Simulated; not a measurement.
# Ni4S4, r2SCAN +U: a self-consistent calculation at fixed positions

Program: an electronic-structure code (development build), plane waves with its own PAW datasets. The cell is a known structure type with other elements put in, at an estimated volume. It was generated, and needn't be a real material.

## Input

Lengths are in Å, energies in eV and positions fractional. Keys for the starting density, mixing and convergence are left out.

```yaml
crystal:
  lattice:
    - [0.0, 5.979238, 0.0]
    - [-1.726058, 2.989619, 5.052659]
    - [1.726058, 2.989619, 5.052659]
  atoms:
    - { symbol: Ni, position: [0.0, 0.0, 0.0], spin: -2.0 }
    - { symbol: Ni, position: [0.5, 0.5, 0.5], spin: -2.0 }
    - { symbol: Ni, position: [0.25, 0.75, 0.75], spin: 2.0 }
    - { symbol: Ni, position: [0.75, 0.25, 0.25], spin: -2.0 }
    - { symbol: S, position: [0.20835, 0.12505, 0.12495] }
    - { symbol: S, position: [0.70835, 0.62505, 0.62495] }
    - { symbol: S, position: [0.29165, 0.37505, 0.37495] }
    - { symbol: S, position: [0.79165, 0.87505, 0.87495] }
kpoints:
  mp_grid: { grid: [4, 6, 6], shift: [0.0, 0.0, 0.0] }
magnetization:
  spin_polarized: true
scf:
  occupations: { method: gaussian, width: 0.0272 }
hamiltonian:
  pseudopotentials: { kind: paw }
  xc: r2scan
  hubbard:
    projectors: all-electron-ortho-atomic
    sites: [{ species: Ni, l: d, u_eff: 4.54 }]
basis:
  ecutwfc: 500
```

## Result

- Free energy: -27002.6890 eV per cell, -3375.3361 eV per atom (its zero depends on the PAW datasets)
- Energy extrapolated to zero smearing: -27002.6890 eV per cell
- Valence electrons: 96
- k-points at the start of the run: 47
- Spin: collinear
- Total spin moment of the cell: about 0.0 μB

Electrons near each atom are the smooth valence density's integral over a sphere (radii in Å: Ni 1.38, S 1.32). The spheres may overlap, only waves up to 11 Å⁻¹ are summed, and the values aren't ionic charges. The spin moments are the program's own, from other spheres that don't overlap.

| Atom | Electrons | Spin moment, μB |
|---|---|---|
| Ni 1 | 17.85 | -1.43 |
| Ni 2 | 17.85 | -1.43 |
| Ni 3 | 17.85 | 1.43 |
| Ni 4 | 17.85 | 1.43 |
| S 5 | 5.70 | 0.00 |
| S 6 | 5.70 | 0.00 |
| S 7 | 5.70 | 0.00 |
| S 8 | 5.70 | 0.00 |

Long-wave Fourier components of the smooth valence density, as its integral over the cell times exp(-iG·r), in electrons:

| h k l | d, Å | Re | Im |
|---|---|---|---|
| 1 0 1 | 2.990 | 48.7 | 0.00 |
| 1 1 0 | 2.990 | 48.7 | 0.00 |
| 2 1 1 | 2.990 | 48.7 | 0.00 |
| 1 0 -1 | 2.573 | 6.77 | 0.00 |
| 1 1 2 | 2.573 | -6.77 | 0.00 |
| 1 2 1 | 2.573 | -6.77 | 0.00 |
| 1 -1 0 | 2.573 | 6.77 | 0.00 |
| 2 0 0 | 2.573 | -6.77 | 0.00 |
| 2 2 2 | 2.573 | 6.77 | 0.00 |
| 0 2 2 | 2.526 | 42.0 | 0.00 |
| 1 2 3 | 1.930 | 41.9 | 0.00 |
| 1 3 2 | 1.930 | 41.9 | 0.00 |
| 1 -2 -1 | 1.930 | 41.9 | 0.00 |
| 1 -1 -2 | 1.930 | 41.9 | 0.00 |

This state isn't known to be the ground state.
